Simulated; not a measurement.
# Y2C2I2, PBE: a self-consistent calculation at fixed positions

Program: an electronic-structure code (development build), plane waves with its own PAW datasets. The cell is strained, with displaced atoms. It was generated, and needn't be a real material.

## Input

Lengths are in Å, energies in eV and positions fractional. Keys for the starting density, mixing and convergence are left out.

```yaml
crystal:
  lattice:
    - [0.026539, 3.843424, 0.014877]
    - [3.547103, -1.897088, -0.027045]
    - [0.594107, -0.036296, -10.235309]
  atoms:
    - { symbol: "Y", position: [0.168205, 0.297914, 0.860323] }
    - { symbol: "Y", position: [0.894569, 0.761788, 0.130378] }
    - { symbol: C, position: [0.42097, 0.844746, 0.970386] }
    - { symbol: C, position: [0.577825, 0.175472, 0.030965] }
    - { symbol: I, position: [0.153616, 0.364082, 0.335879] }
    - { symbol: I, position: [0.855943, 0.701029, 0.668588] }
kpoints:
  mp_grid: { grid: [5, 5, 2], shift: [0.5, 0.5, 0.5] }
magnetization:
  spin_polarized: false
scf:
  occupations: { method: fermi_dirac }
  lower_state_search: "off"
hamiltonian:
  pseudopotentials: { kind: paw }
  xc: pbe
basis:
  ecutwfc: 420
```

## Result

- Free energy: -23229.9630 eV per cell, -3871.6605 eV per atom (its zero depends on the PAW datasets)
- Energy extrapolated to zero smearing: -23229.9309 eV per cell
- Valence electrons: 64
- k-points at the start of the run: 25
- Spin: not polarised

Electrons near each atom are the smooth valence density's integral over a sphere (radii in Å: Y 1.40, C 1.06, I 1.40). The spheres may overlap, only waves up to 11 Å⁻¹ are summed, and the values aren't ionic charges.

| Atom | Electrons |
|---|---|
| Y 1 | 9.00 |
| Y 2 | 8.97 |
| C 3 | 4.16 |
| C 4 | 4.15 |
| I 5 | 15.17 |
| I 6 | 15.20 |

Long-wave Fourier components of the smooth valence density, as its integral over the cell times exp(-iG·r), in electrons:

| h k l | d, Å | Re | Im |
|---|---|---|---|
| 0 0 1 | 10.232 | 4.73 | 0.57 |
| 0 0 2 | 5.116 | -9.55 | 0.25 |
| 0 1 0 | 3.553 | -9.87 | 2.41 |
| 0 1 1 | 3.425 | -1.69 | 1.11 |
| 0 0 3 | 3.410 | 17.1 | -1.88 |
| 1 0 0 | 3.401 | 16.2 | -1.97 |
| 1 -1 0 | 3.360 | 12.5 | 1.20 |
| 0 1 -1 | 3.292 | 15.6 | -2.28 |
| 1 0 1 | 3.250 | -14.1 | -0.99 |
| 1 -1 -1 | 3.228 | -13.4 | -4.75 |
| 1 0 -1 | 3.205 | 2.17 | 0.15 |
| 1 -1 1 | 3.158 | 6.34 | 1.67 |
| 0 1 2 | 3.009 | 30.6 | -6.05 |
| 1 0 2 | 2.863 | 11.5 | -1.38 |

This state isn't known to be the ground state.
